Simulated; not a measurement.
# Li4Y4O8, r2SCAN: a self-consistent calculation at fixed positions

Program: an electronic-structure code (development build), plane waves with its own PAW datasets. The cell is strained, with displaced atoms. It was generated, and needn't be a real material.

## Input

Lengths are in Å, energies in eV and positions fractional. Keys for the starting density, mixing and convergence are left out.

```yaml
crystal:
  lattice:
    - [6.157403, -0.015506, 0.013377]
    - [-0.015671, 6.170557, 0.052948]
    - [-2.998079, 0.054167, 5.465579]
  atoms:
    - { symbol: Li, position: [0.231998, 0.661835, 0.964635] }
    - { symbol: Li, position: [0.735416, 0.165327, 0.441703] }
    - { symbol: Li, position: [0.787055, 0.365518, 0.030032] }
    - { symbol: Li, position: [0.201641, 0.859683, 0.51141] }
    - { symbol: "Y", position: [0.296745, 0.118391, 0.048399] }
    - { symbol: "Y", position: [0.793389, 0.621946, 0.516393] }
    - { symbol: "Y", position: [0.777415, 0.841379, 0.960997] }
    - { symbol: "Y", position: [0.228827, 0.356228, 0.532333] }
    - { symbol: O, position: [0.021523, 0.157544, 0.219634] }
    - { symbol: O, position: [0.983644, 0.650846, 0.315189] }
    - { symbol: O, position: [0.004826, 0.896261, 0.785476] }
    - { symbol: O, position: [0.000726, 0.369858, 0.730283] }
    - { symbol: O, position: [0.476273, 0.07318, 0.742208] }
    - { symbol: O, position: [0.501381, 0.616819, 0.69687] }
    - { symbol: O, position: [0.57014, 0.904688, 0.249745] }
    - { symbol: O, position: [0.46792, 0.429085, 0.249906] }
kpoints:
  mp_grid: { grid: [4, 3, 4], shift: [0.0, 0.5, 0.5] }
magnetization:
  spin_polarized: false
scf:
  occupations: { method: fermi_dirac, width: 0.0987 }
  lower_state_search: "off"
hamiltonian:
  pseudopotentials: { kind: paw }
  xc: r2scan
basis:
  ecutwfc: 500
```

## Result

- Free energy: -20833.7151 eV per cell, -1302.1072 eV per atom (its zero depends on the PAW datasets)
- Energy extrapolated to zero smearing: -20833.7151 eV per cell
- Valence electrons: 104
- k-points at the start of the run: 24
- Spin: not polarised

Electrons near each atom are the smooth valence density's integral over a sphere (radii in Å: Li 1.40, Y 1.40, O 0.95). The spheres may overlap, only waves up to 11 Å⁻¹ are summed, and the values aren't ionic charges.

| Atom | Electrons |
|---|---|
| Li 1 | 3.01 |
| Li 2 | 3.02 |
| Li 3 | 3.00 |
| Li 4 | 3.29 |
| Y 5 | 9.14 |
| Y 6 | 9.32 |
| Y 7 | 9.06 |
| Y 8 | 9.11 |
| O 9 | 5.72 |
| O 10 | 5.79 |
| O 11 | 5.76 |
| O 12 | 5.76 |
| O 13 | 5.68 |
| O 14 | 5.70 |
| O 15 | 5.75 |
| O 16 | 5.67 |

Long-wave Fourier components of the smooth valence density, as the integral over the cell of the density times exp(-iG·r), in electrons:

| h k l | d, Å | Re | Im |
|---|---|---|---|
| 0 1 0 | 6.170 | 0.27 | 1.87 |
| 0 0 1 | 5.471 | -3.22 | 1.46 |
| 1 0 0 | 5.405 | 4.15 | 0.16 |
| 1 0 -1 | 5.327 | -2.93 | -1.71 |
| 0 1 1 | 4.129 | 13.7 | -0.85 |
| 1 1 0 | 4.073 | -19.3 | 0.00 |
| 0 1 -1 | 4.059 | 20.9 | -0.21 |
| 1 -1 -1 | 4.058 | 2.99 | 0.36 |
| 1 -1 0 | 4.058 | 14.1 | -1.84 |
| 1 1 -1 | 4.007 | 1.36 | 0.56 |
| 1 0 1 | 3.162 | -0.43 | 1.21 |
| 1 0 -2 | 3.115 | 10.8 | -6.30 |
| 0 2 0 | 3.085 | 0.40 | -0.16 |
| 2 0 -1 | 3.078 | 0.53 | 3.15 |

This state isn't known to be the ground state.
